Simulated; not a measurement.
# Al2LuGe2, a composed functional: a self-consistent calculation at fixed positions

Program: an electronic-structure code (development build), plane waves with its own PAW datasets. The cell is strained, with displaced atoms. It was generated, and needn't be a real material.

## Input

Lengths are in Å, energies in eV and positions fractional. Keys for the starting density, mixing and convergence are left out.

```yaml
crystal:
  lattice:
    - [4.243152, -0.02521, -0.004624]
    - [-2.143409, 3.675118, 0.002976]
    - [-0.007353, 0.001219, 6.634682]
  atoms:
    - { symbol: Al, position: [0.330521, 0.695306, 0.654952] }
    - { symbol: Al, position: [0.665931, 0.370201, 0.360768] }
    - { symbol: Lu, position: [0.043836, 0.019367, 0.985724] }
    - { symbol: Ge, position: [0.43293, 0.66509, 0.268821] }
    - { symbol: Ge, position: [0.60536, 0.323275, 0.745766] }
kpoints:
  mp_grid: { grid: [5, 5, 3], shift: [0.5, 0.5, 0.0] }
magnetization:
  spin_polarized: false
scf:
  occupations: { method: fermi_dirac }
  lower_state_search: "off"
hamiltonian:
  pseudopotentials: { kind: paw }
  xc:
    exchange: { pbe: { weight: 1.0, kappa: 0.602, mu: 0.1735 } }
    correlation: lyp
basis:
  ecutwfc: 420
```

## Result

- Free energy: -24253.3000 eV per cell, -4850.6600 eV per atom (its zero depends on the PAW datasets)
- Energy extrapolated to zero smearing: -24253.2735 eV per cell
- Valence electrons: 59
- k-points at the start of the run: 38
- Spin: not polarised

Electrons near each atom are the smooth valence density's integral over a sphere (radii in Å: Al 1.40, Lu 1.40, Ge 1.40). The spheres may overlap, only waves up to 11 Å⁻¹ are summed, and the values aren't ionic charges.

| Atom | Electrons |
|---|---|
| Al 1 | 2.19 |
| Al 2 | 2.42 |
| Lu 3 | 22.91 |
| Ge 4 | 13.37 |
| Ge 5 | 13.37 |

Long-wave Fourier components of the smooth valence density, as its integral over the cell times exp(-iG·r), in electrons:

| h k l | d, Å | Re | Im |
|---|---|---|---|
| 0 0 1 | 6.635 | 18.2 | 2.24 |
| 1 -1 0 | 3.691 | 17.0 | -2.97 |
| 0 1 0 | 3.662 | 7.58 | -2.49 |
| 1 0 0 | 3.653 | -1.09 | -2.98 |
| 0 0 2 | 3.317 | -2.94 | 5.18 |
| 1 -1 -1 | 3.228 | -1.54 | -1.68 |
| 1 -1 1 | 3.222 | 37.1 | -5.38 |
| 0 1 1 | 3.207 | 35.8 | -0.58 |
| 0 1 -1 | 3.206 | 1.68 | -5.38 |
| 1 0 -1 | 3.202 | 27.7 | -7.30 |
| 1 0 1 | 3.197 | 9.78 | -1.84 |
| 1 -1 -2 | 2.470 | 17.3 | -5.22 |
| 1 -1 2 | 2.465 | 13.6 | 0.95 |
| 0 1 2 | 2.459 | 21.0 | 0.44 |

This state isn't known to be the ground state.
